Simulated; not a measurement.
# F6Cs2KCr, PBE +U: a self-consistent calculation at fixed positions

Program: an electronic-structure code (development build), plane waves with its own PAW datasets. The cell is a known structure type with other elements put in, at an estimated volume. It was generated, and needn't be a real material.

## Input

Lengths are in Å, energies in eV and positions fractional. Keys for the starting density, mixing and convergence are left out.

```yaml
crystal:
  lattice:
    - [0.0, 4.438546, 4.438546]
    - [4.438546, 0.0, 4.438546]
    - [4.438546, 4.438546, 0.0]
  atoms:
    - { symbol: F, position: [0.78, 0.22, 0.22] }
    - { symbol: F, position: [0.22, 0.78, 0.22] }
    - { symbol: F, position: [0.22, 0.78, 0.78] }
    - { symbol: F, position: [0.78, 0.22, 0.78] }
    - { symbol: F, position: [0.22, 0.22, 0.78] }
    - { symbol: F, position: [0.78, 0.78, 0.22] }
    - { symbol: Cs, position: [0.25, 0.25, 0.25] }
    - { symbol: Cs, position: [0.75, 0.75, 0.75] }
    - { symbol: K, position: [0.5, 0.5, 0.5] }
    - { symbol: Cr, position: [0.0, 0.0, 0.0], spin: 3.0 }
kpoints:
  mp_grid: { grid: [4, 4, 4], shift: [0.0, 0.0, 0.0] }
magnetization:
  spin_polarized: true
scf:
  occupations: { method: fermi_dirac }
hamiltonian:
  pseudopotentials: { kind: paw }
  xc: pbe
  hubbard:
    sites: [{ species: Cr, l: d, u_eff: 5.36 }]
    projectors: all-electron-ortho-atomic
basis:
  ecutwfc: 420
```

## Result

- Free energy: -21116.0865 eV per cell, -2111.6086 eV per atom (its zero depends on the PAW datasets)
- Energy extrapolated to zero smearing: -21116.0865 eV per cell
- Valence electrons: 83
- k-points at the start of the run: 8
- Spin: collinear
- Total spin moment of the cell: about 3.0 μB

Electrons near each atom are the smooth valence density's integral over a sphere (radii in Å: F 0.96, Cs 1.40, K 1.40, Cr 1.40). The spheres may overlap, only waves up to 11 Å⁻¹ are summed, and the values aren't ionic charges. The spin moments are the program's own, from other spheres that don't overlap.

| Atom | Electrons | Spin moment, μB |
|---|---|---|
| F 1 | 6.72 | 0.00 |
| F 2 | 6.72 | 0.00 |
| F 3 | 6.72 | 0.00 |
| F 4 | 6.72 | 0.00 |
| F 5 | 6.72 | 0.00 |
| F 6 | 6.72 | 0.00 |
| Cs 7 | 6.71 | 0.00 |
| Cs 8 | 6.71 | 0.00 |
| K 9 | 7.95 | 0.00 |
| Cr 10 | 13.88 | 2.47 |

Eigenvalues of the Hubbard occupation matrices (spin up; spin down):

- Cr 10 3d: 0.25 0.25 0.98 0.98 0.98; 0.07 0.07 0.07 0.18 0.18

Long-wave Fourier components of the smooth valence density, as its integral over the cell times exp(-iG·r), in electrons:

| h k l | d, Å | Re | Im |
|---|---|---|---|
| 0 0 1 | 5.125 | 11.9 | 0.00 |
| 0 1 0 | 5.125 | 11.9 | 0.00 |
| 1 0 0 | 5.125 | 11.9 | 0.00 |
| 1 1 1 | 5.125 | 11.9 | 0.00 |
| 0 1 1 | 4.439 | 20.8 | 0.00 |
| 1 0 1 | 4.439 | 20.8 | 0.00 |
| 1 1 0 | 4.439 | 20.8 | 0.00 |
| 0 1 -1 | 3.139 | 11.5 | 0.00 |
| 1 0 -1 | 3.139 | 11.5 | 0.00 |
| 1 1 2 | 3.139 | 11.5 | 0.00 |
| 1 2 1 | 3.139 | 11.5 | 0.00 |
| 1 -1 0 | 3.139 | 11.5 | 0.00 |
| 2 1 1 | 3.139 | 11.5 | 0.00 |
| 0 1 2 | 2.676 | 2.28 | 0.00 |

This state isn't known to be the ground state.
